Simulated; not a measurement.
# LiRhSb6, r2SCAN: a self-consistent calculation at fixed positions

Program: an electronic-structure code (development build), plane waves with its own PAW datasets. The cell is a known structure type with other elements put in, at an estimated volume. It was generated, and needn't be a real material.

## Input

Lengths are in Å, energies in eV and positions fractional. Keys for the starting density, mixing and convergence are left out.

```yaml
crystal:
  lattice:
    - [3.255312, 5.638361, 0.0]
    - [-3.255312, 5.638361, 0.0]
    - [0.0, -3.758907, 5.861426]
  atoms:
    - { symbol: Li, position: [0.5, 0.5, 0.5] }
    - { symbol: Rh, position: [0.0, 0.0, 0.0] }
    - { symbol: Sb, position: [0.2352, 0.8902, 0.7615] }
    - { symbol: Sb, position: [0.6361, 0.2352, 0.7615] }
    - { symbol: Sb, position: [0.8902, 0.6361, 0.7615] }
    - { symbol: Sb, position: [0.7648, 0.1098, 0.2385] }
    - { symbol: Sb, position: [0.3639, 0.7648, 0.2385] }
    - { symbol: Sb, position: [0.1098, 0.3639, 0.2385] }
kpoints:
  mp_grid: { grid: [4, 4, 3], shift: [0.5, 0.5, 0.0] }
magnetization:
  spin_polarized: false
scf:
  occupations: { method: fermi_dirac }
  lower_state_search: "off"
hamiltonian:
  pseudopotentials: { kind: paw }
  xc: r2scan
basis:
  ecutwfc: 500
```

## Result

- Free energy: -45611.6575 eV per cell, -5701.4572 eV per atom (its zero depends on the PAW datasets)
- Energy extrapolated to zero smearing: -45611.5857 eV per cell
- Valence electrons: 110
- k-points at the start of the run: 24
- Spin: not polarised

Electrons near each atom are the smooth valence density's integral over a sphere (radii in Å: Li 1.40, Rh 1.40, Sb 1.40). The spheres may overlap, only waves up to 11 Å⁻¹ are summed, and the values aren't ionic charges.

| Atom | Electrons |
|---|---|
| Li 1 | 3.15 |
| Rh 2 | 17.31 |
| Sb 3 | 13.07 |
| Sb 4 | 13.07 |
| Sb 5 | 13.07 |
| Sb 6 | 13.07 |
| Sb 7 | 13.07 |
| Sb 8 | 13.07 |

Long-wave Fourier components of the smooth valence density, as its integral over the cell times exp(-iG·r), in electrons:

| h k l | d, Å | Re | Im |
|---|---|---|---|
| 0 0 1 | 5.861 | 17.9 | 0.00 |
| 1 0 0 | 5.369 | 17.2 | 0.00 |
| 1 1 -1 | 5.369 | 17.2 | 0.00 |
| 0 1 0 | 5.369 | 17.2 | 0.00 |
| 1 0 -1 | 4.746 | 25.9 | 0.00 |
| 0 1 -1 | 4.746 | 25.9 | 0.00 |
| 1 1 0 | 4.746 | 26.0 | 0.00 |
| 1 0 1 | 3.467 | 6.56 | 0.00 |
| 0 1 1 | 3.467 | 6.56 | 0.00 |
| 1 1 -2 | 3.467 | 6.58 | 0.00 |
| 2 1 -1 | 3.255 | -12.9 | 0.00 |
| 1 2 -1 | 3.255 | -12.9 | 0.00 |
| 1 -1 0 | 3.255 | -12.9 | 0.00 |
| 0 1 -2 | 2.984 | 6.32 | 0.00 |

This state isn't known to be the ground state.
